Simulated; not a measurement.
# Rh3BTm, PBE: a self-consistent calculation at fixed positions

Program: an electronic-structure code (development build), plane waves with its own PAW datasets. The cell matches entry 1511316 of the Crystallography Open Database, at 1.032 times its volume per atom.

## Input

Lengths are in Å, energies in eV and positions fractional. Keys for the starting density, mixing and convergence are left out.

```yaml
crystal:
  lattice:
    - [4.17214, 0.0, 0.0]
    - [0.0, 4.17214, 0.0]
    - [0.0, 0.0, 4.17214]
  atoms:
    - { symbol: Rh, position: [0.0, 0.5, 0.5] }
    - { symbol: Rh, position: [0.5, 0.0, 0.5] }
    - { symbol: Rh, position: [0.5, 0.5, 0.0] }
    - { symbol: B, position: [0.5, 0.5, 0.5] }
    - { symbol: Tm, position: [0.0, 0.0, 0.0] }
kpoints:
  mp_grid: { grid: [4, 4, 4], shift: [0.5, 0.5, 0.5] }
magnetization:
  spin_polarized: false
scf:
  occupations: { method: fermi_dirac }
  lower_state_search: "off"
hamiltonian:
  pseudopotentials: { kind: paw }
  xc: pbe
basis:
  ecutwfc: 420
```

## Result

- Free energy: -32279.0103 eV per cell, -6455.8021 eV per atom (its zero depends on the PAW datasets)
- Energy extrapolated to zero smearing: -32278.7339 eV per cell
- Valence electrons: 77
- k-points at the start of the run: 4
- Spin: not polarised

Electrons near each atom are the smooth valence density's integral over a sphere (radii in Å: Rh 1.40, B 1.15, Tm 1.40). The spheres may overlap, only waves up to 11 Å⁻¹ are summed, and the values aren't ionic charges.

| Atom | Electrons |
|---|---|
| Rh 1 | 16.45 |
| Rh 2 | 16.45 |
| Rh 3 | 16.45 |
| B 4 | 3.53 |
| Tm 5 | 21.00 |

Long-wave Fourier components of the smooth valence density, as its integral over the cell times exp(-iG·r), in electrons:

| h k l | d, Å | Re | Im |
|---|---|---|---|
| 0 0 1 | 4.172 | 3.21 | 0.00 |
| 0 1 0 | 4.172 | 3.21 | 0.00 |
| 1 0 0 | 4.172 | 3.21 | 0.00 |
| 0 1 1 | 2.950 | 6.33 | 0.00 |
| 0 1 -1 | 2.950 | 6.33 | 0.00 |
| 1 0 1 | 2.950 | 6.33 | 0.00 |
| 1 0 -1 | 2.950 | 6.33 | 0.00 |
| 1 1 0 | 2.950 | 6.33 | 0.00 |
| 1 -1 0 | 2.950 | 6.33 | 0.00 |
| 1 1 1 | 2.409 | 38.4 | 0.00 |
| 1 1 -1 | 2.409 | 38.4 | 0.00 |
| 1 -1 1 | 2.409 | 38.4 | 0.00 |
| 1 -1 -1 | 2.409 | 38.4 | 0.00 |
| 0 0 2 | 2.086 | 33.9 | 0.00 |

This state isn't known to be the ground state.
